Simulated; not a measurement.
# Ni4In2, PBE: a self-consistent calculation at fixed positions

Program: an electronic-structure code (development build), plane waves with its own PAW datasets. The cell is a known structure type with other elements put in, then strained and with its atoms displaced. It was generated, and needn't be a real material.

## Input

Lengths are in Å, energies in eV and positions fractional. Keys for the starting density, mixing and convergence are left out.

```yaml
crystal:
  lattice:
    - [-0.046596, 3.508188, 3.483971]
    - [3.494422, -0.071742, 3.509117]
    - [3.437281, 3.476193, -0.014601]
  atoms:
    - { symbol: Ni, position: [0.625259, 0.637844, 0.570626] }
    - { symbol: Ni, position: [0.120323, 0.617609, 0.692616] }
    - { symbol: Ni, position: [0.641016, 0.619205, 0.122224] }
    - { symbol: Ni, position: [0.579074, 0.123362, 0.618203] }
    - { symbol: In, position: [0.922242, 0.02421, 0.010415] }
    - { symbol: In, position: [0.227836, 0.235657, 0.263499] }
kpoints:
  mp_grid: { grid: [5, 5, 5], shift: [0.5, 0.5, 0.5] }
magnetization:
  spin_polarized: false
scf:
  occupations: { method: fermi_dirac }
  lower_state_search: "off"
hamiltonian:
  pseudopotentials: { kind: paw }
  xc: pbe
basis:
  ecutwfc: 420
```

## Result

- Free energy: -34554.0038 eV per cell, -5759.0006 eV per atom (its zero depends on the PAW datasets)
- Energy extrapolated to zero smearing: -34553.8781 eV per cell
- Valence electrons: 98
- k-points at the start of the run: 63
- Spin: not polarised

Electrons near each atom are the smooth valence density's integral over a sphere (radii in Å: Ni 1.38, In 1.40). The spheres may overlap, only waves up to 11 Å⁻¹ are summed, and the values aren't ionic charges.

| Atom | Electrons |
|---|---|
| Ni 1 | 17.89 |
| Ni 2 | 17.80 |
| Ni 3 | 17.89 |
| Ni 4 | 17.73 |
| In 5 | 11.59 |
| In 6 | 11.53 |

Long-wave Fourier components of the smooth valence density, as the integral over the cell of the density times exp(-iG·r), in electrons:

| h k l | d, Å | Re | Im |
|---|---|---|---|
| 0 1 0 | 4.108 | -11.4 | 11.0 |
| 1 0 0 | 4.070 | -13.3 | 14.6 |
| 0 0 1 | 4.020 | -10.9 | 10.7 |
| 1 1 1 | 3.998 | -16.4 | -5.61 |
| 1 0 1 | 3.527 | 15.8 | 3.51 |
| 1 1 0 | 3.504 | -7.81 | 0.29 |
| 0 1 1 | 3.488 | -3.39 | -0.39 |
| 1 -1 0 | 2.517 | 11.7 | 0.20 |
| 0 1 -1 | 2.500 | 10.0 | 1.27 |
| 1 2 1 | 2.475 | 12.6 | -8.00 |
| 2 1 1 | 2.472 | 9.00 | 12.1 |
| 1 0 -1 | 2.469 | 11.6 | -0.43 |
| 1 1 2 | 2.444 | 9.88 | -8.83 |
| 1 -1 1 | 2.148 | 14.3 | -22.5 |

This state isn't known to be the ground state. Spin polarisation was switched off, and a magnetic state may lie much lower.
